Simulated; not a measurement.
# PbSeSi2Fe4V2, PBE: a self-consistent calculation at fixed positions

Program: an electronic-structure code (development build), plane waves with its own PAW datasets. The cell is a stack of two films. It was generated, and needn't be a real material.

## Input

Lengths are in Å, energies in eV and positions fractional. Keys for the starting density, mixing and convergence are left out.

```yaml
crystal:
  lattice:
    - [4.044668, 0.081041, -0.097403]
    - [-1.952151, 3.427371, 0.016161]
    - [-0.244227, -0.094213, 10.999405]
  atoms:
    - { symbol: Pb, position: [0.847675, 0.414454, 0.138691] }
    - { symbol: Se, position: [0.5219, 0.739263, 0.228426] }
    - { symbol: Si, position: [0.536761, 0.67637, 0.411527] }
    - { symbol: Si, position: [0.845817, 0.33491, 0.704788] }
    - { symbol: Fe, position: [0.521049, 0.669053, 0.63258] }
    - { symbol: Fe, position: [0.869713, 0.349405, 0.920249] }
    - { symbol: Fe, position: [0.863095, 0.347651, 0.479609] }
    - { symbol: Fe, position: [0.171308, 0.997818, 0.775173] }
    - { symbol: V, position: [0.187813, 0.997148, 0.557277] }
    - { symbol: V, position: [0.53052, 0.68659, 0.853389] }
kpoints:
  mp_grid: { grid: [5, 5, 2], shift: [0.0, 0.0, 0.5] }
magnetization:
  spin_polarized: false
scf:
  occupations: { method: fermi_dirac }
  lower_state_search: "off"
hamiltonian:
  pseudopotentials: { kind: paw }
  xc: pbe
basis:
  ecutwfc: 420
```

## Result

- Free energy: -42391.3036 eV per cell, -4239.1304 eV per atom (its zero depends on the PAW datasets)
- Energy extrapolated to zero smearing: -42391.1448 eV per cell
- Valence electrons: 128
- k-points at the start of the run: 25
- Spin: not polarised

Electrons near each atom are the smooth valence density's integral over a sphere (radii in Å: Pb 1.40, Se 1.40, Si 1.40, Fe 1.40, V 1.40). The spheres may overlap, only waves up to 11 Å⁻¹ are summed, and the values aren't ionic charges.

| Atom | Electrons |
|---|---|
| Pb 1 | 12.35 |
| Se 2 | 15.61 |
| Si 3 | 4.03 |
| Si 4 | 3.95 |
| Fe 5 | 16.30 |
| Fe 6 | 15.98 |
| Fe 7 | 16.10 |
| Fe 8 | 16.17 |
| V 9 | 12.57 |
| V 10 | 12.46 |

Long-wave Fourier components of the smooth valence density, as its integral over the cell times exp(-iG·r), in electrons:

| h k l | d, Å | Re | Im |
|---|---|---|---|
| 0 0 1 | 10.989 | -7.47 | 22.9 |
| 0 0 2 | 5.495 | -4.38 | -4.43 |
| 0 0 3 | 3.663 | -30.8 | 19.8 |
| 1 0 0 | 3.552 | -2.77 | 12.9 |
| 0 1 0 | 3.465 | -12.0 | 6.88 |
| 1 -1 0 | 3.431 | -8.91 | 10.0 |
| 1 0 -1 | 3.429 | -11.4 | 5.53 |
| 1 0 1 | 3.332 | 16.0 | 11.8 |
| 0 1 -1 | 3.321 | -6.62 | -14.3 |
| 1 -1 -1 | 3.304 | -16.4 | -10.7 |
| 0 1 1 | 3.289 | -8.85 | 8.31 |
| 1 -1 1 | 3.247 | 1.51 | 15.8 |
| 1 0 -2 | 3.051 | 25.4 | 4.11 |
| 0 1 -2 | 2.953 | -21.8 | -25.2 |

This state isn't known to be the ground state.
